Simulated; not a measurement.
# Hf2Ge4, PBE: a self-consistent calculation at fixed positions

Program: an electronic-structure code (development build), plane waves with its own PAW datasets. The cell is strained, with displaced atoms. It was generated, and needn't be a real material.

## Input

Lengths are in Å, energies in eV and positions fractional. Keys for the starting density, mixing and convergence are left out.

```yaml
crystal:
  lattice:
    - [3.822928, -0.035657, -0.016499]
    - [1.981574, -7.364728, 0.002074]
    - [0.016345, 0.005201, -3.736513]
  atoms:
    - { symbol: Hf, position: [0.153365, 0.766745, 0.655252] }
    - { symbol: Hf, position: [0.836882, 0.245147, 0.200847] }
    - { symbol: Ge, position: [0.798301, 0.514866, 0.755863] }
    - { symbol: Ge, position: [0.2404, 0.506834, 0.253197] }
    - { symbol: Ge, position: [0.4708, 0.075933, 0.684741] }
    - { symbol: Ge, position: [0.566777, 0.903936, 0.276309] }
kpoints:
  mp_grid: { grid: [5, 3, 5], shift: [0.5, 0.5, 0.0] }
magnetization:
  spin_polarized: false
scf:
  occupations: { method: fermi_dirac }
  lower_state_search: "off"
hamiltonian:
  pseudopotentials: { kind: paw }
  xc: pbe
basis:
  ecutwfc: 420
```

## Result

- Free energy: -48621.6756 eV per cell, -8103.6126 eV per atom (its zero depends on the PAW datasets)
- Energy extrapolated to zero smearing: -48621.6441 eV per cell
- Valence electrons: 108
- k-points at the start of the run: 38
- Spin: not polarised

Electrons near each atom are the smooth valence density's integral over a sphere (radii in Å: Hf 1.40, Ge 1.40). The spheres may overlap, only waves up to 11 Å⁻¹ are summed, and the values aren't ionic charges.

| Atom | Electrons |
|---|---|
| Hf 1 | 24.32 |
| Hf 2 | 24.05 |
| Ge 3 | 13.35 |
| Ge 4 | 13.44 |
| Ge 5 | 13.67 |
| Ge 6 | 13.73 |

Long-wave Fourier components of the smooth valence density, as its integral over the cell times exp(-iG·r), in electrons:

| h k l | d, Å | Re | Im |
|---|---|---|---|
| 0 1 0 | 7.346 | -0.49 | 3.08 |
| 0 0 1 | 3.736 | -11.1 | -3.20 |
| 1 1 0 | 3.716 | 9.03 | 1.81 |
| 1 0 0 | 3.682 | 4.71 | 2.57 |
| 0 2 0 | 3.673 | -7.36 | 1.28 |
| 0 1 -1 | 3.334 | 17.2 | -16.3 |
| 0 1 1 | 3.326 | -29.4 | -13.9 |
| 1 2 0 | 3.041 | -24.5 | -0.58 |
| 1 -1 0 | 2.986 | -43.4 | 0.54 |
| 1 1 1 | 2.645 | 0.69 | -12.1 |
| 1 0 1 | 2.635 | 13.6 | 13.8 |
| 1 1 -1 | 2.625 | 1.60 | -3.80 |
| 0 2 -1 | 2.623 | -10.8 | -4.27 |
| 0 2 1 | 2.615 | 13.7 | 3.08 |

This state isn't known to be the ground state.
